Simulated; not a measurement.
# Be2Te2, PBE: a self-consistent calculation at fixed positions

Program: an electronic-structure code (development build), plane waves with its own PAW datasets. The cell is strained, with displaced atoms. It was generated, and needn't be a real material.

## Input

Lengths are in Å, energies in eV and positions fractional. Keys for the starting density, mixing and convergence are left out.

```yaml
crystal:
  lattice:
    - [-2.753343, -0.022342, 2.789221]
    - [2.788286, -0.032438, 2.824164]
    - [-0.010096, 5.56511, -0.054779]
  atoms:
    - { symbol: Be, position: [0.945712, 0.043685, 0.033565], spin: 0.25 }
    - { symbol: Be, position: [0.445318, 0.552408, 0.446312], spin: 0.25 }
    - { symbol: Te, position: [0.016384, 0.530215, 0.271353], spin: 0.25 }
    - { symbol: Te, position: [0.456119, 0.000408, 0.747686], spin: 0.25 }
kpoints:
  mp_grid: { grid: [5, 5, 3], shift: [0.0, 0.0, 0.5] }
magnetization:
  spin_polarized: true
scf:
  occupations: { method: fermi_dirac, width: 0.06 }
hamiltonian:
  pseudopotentials: { kind: paw }
  xc: pbe
basis:
  ecutwfc: 420
total_charge: -1.0
```

## Result

- Free energy: -14135.1821 eV per cell, -3533.7955 eV per atom (its zero depends on the PAW datasets)
- Energy extrapolated to zero smearing: -14135.1701 eV per cell
- Valence electrons: 37
- k-points at the start of the run: 38
- Spin: collinear, with every site's spin moment under 0.01 μB

Electrons near each atom are the smooth valence density's integral over a sphere (radii in Å: Be 1.31, Te 1.40). The spheres may overlap, only waves up to 11 Å⁻¹ are summed, and the values aren't ionic charges.

| Atom | Electrons |
|---|---|
| Be 1 | 2.00 |
| Be 2 | 2.60 |
| Te 3 | 14.60 |
| Te 4 | 14.33 |

Long-wave Fourier components of the smooth valence density, as its integral over the cell times exp(-iG·r), in electrons:

| h k l | d, Å | Re | Im |
|---|---|---|---|
| 0 0 1 | 5.564 | -1.95 | -0.65 |
| 0 1 0 | 3.968 | 0.22 | 2.20 |
| 1 0 0 | 3.919 | 0.27 | -4.32 |
| 0 1 -1 | 3.256 | 0.54 | -20.6 |
| 1 0 -1 | 3.221 | -1.58 | 20.0 |
| 0 1 1 | 3.206 | 4.36 | 19.1 |
| 1 0 1 | 3.187 | 1.69 | -18.5 |
| 1 1 0 | 2.806 | -16.1 | 0.24 |
| 0 0 2 | 2.782 | -16.6 | 2.22 |
| 1 -1 0 | 2.771 | -16.5 | -2.56 |
| 1 1 -1 | 2.526 | -3.33 | -0.01 |
| 1 1 1 | 2.486 | 5.46 | -0.57 |
| 1 -1 1 | 2.484 | 2.78 | 0.16 |
| 1 -1 -1 | 2.477 | -0.43 | -0.03 |

This state isn't known to be the ground state.
